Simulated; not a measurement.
# B4Co5Hf2, a composed functional: a self-consistent calculation at fixed positions

Program: an electronic-structure code (development build), plane waves with its own PAW datasets. The cell is a crystal's, with a point defect. It was generated, and needn't be a real material.

## Input

Lengths are in Å, energies in eV and positions fractional. Keys for the starting density, mixing and convergence are left out.

```yaml
crystal:
  lattice:
    - [2.449005, 4.208528, -0.039879]
    - [-2.44464, 4.206007, -0.003675]
    - [-0.045419, -0.031547, 6.326367]
  atoms:
    - { symbol: B, position: [0.334947, 0.348695, 0.007899] }
    - { symbol: B, position: [0.30762, 0.339194, 0.489819] }
    - { symbol: B, position: [0.647475, 0.674631, 0.009413] }
    - { symbol: B, position: [0.667365, 0.661781, 0.481315] }
    - { symbol: Co, position: [0.496042, 0.490739, 0.771174] }
    - { symbol: Co, position: [0.496898, 0.983737, 0.243124] }
    - { symbol: Co, position: [0.503807, 0.997216, 0.748388] }
    - { symbol: Co, position: [0.005617, 0.524651, 0.249318] }
    - { symbol: Co, position: [0.99888, 0.50491, 0.748009] }
    - { symbol: Hf, position: [0.993735, 0.006224, 0.99646] }
    - { symbol: Hf, position: [0.023283, 0.004788, 0.490091] }
kpoints:
  mp_grid: { grid: [4, 4, 3], shift: [0.0, 0.5, 0.0] }
magnetization:
  spin_polarized: false
scf:
  occupations: { method: gaussian, width: 0.0545 }
  lower_state_search: "off"
hamiltonian:
  pseudopotentials: { kind: paw }
  xc: { exchange: { pbe: 0.55, rpw86: 0.45 }, correlation: vwn5 }
basis:
  ecutwfc: 420
```

## Result

- Free energy: -58159.2421 eV per cell, -5287.2038 eV per atom (its zero depends on the PAW datasets)
- Energy extrapolated to zero smearing: -58159.2336 eV per cell
- Valence electrons: 149
- k-points at the start of the run: 24
- Spin: not polarised

Electrons near each atom are the smooth valence density's integral over a sphere (radii in Å: B 1.15, Co 1.39, Hf 1.40). The spheres may overlap, only waves up to 11 Å⁻¹ are summed, and the values aren't ionic charges.

| Atom | Electrons |
|---|---|
| B 1 | 2.91 |
| B 2 | 2.87 |
| B 3 | 2.93 |
| B 4 | 2.83 |
| Co 5 | 17.37 |
| Co 6 | 17.33 |
| Co 7 | 17.23 |
| Co 8 | 17.35 |
| Co 9 | 17.25 |
| Hf 10 | 23.85 |
| Hf 11 | 23.84 |

Long-wave Fourier components of the smooth valence density, as its integral over the cell times exp(-iG·r), in electrons:

| h k l | d, Å | Re | Im |
|---|---|---|---|
| 0 0 1 | 6.326 | 2.55 | 14.0 |
| 1 0 0 | 4.232 | 22.8 | -3.24 |
| 0 1 0 | 4.228 | 22.8 | 2.34 |
| 1 1 0 | 4.207 | -5.91 | -1.16 |
| 1 0 -1 | 3.546 | -1.66 | 17.5 |
| 0 1 1 | 3.527 | 2.56 | -14.1 |
| 1 1 -1 | 3.520 | 3.17 | -9.03 |
| 0 1 -1 | 3.503 | -4.93 | 13.9 |
| 1 0 1 | 3.489 | -3.59 | -10.4 |
| 1 1 1 | 3.487 | 1.31 | 16.2 |
| 0 0 2 | 3.163 | -22.9 | 4.88 |
| 1 0 -2 | 2.555 | 39.4 | -1.55 |
| 0 1 2 | 2.542 | 39.8 | -5.28 |
| 1 1 -2 | 2.541 | 62.8 | -11.9 |

This state isn't known to be the ground state.
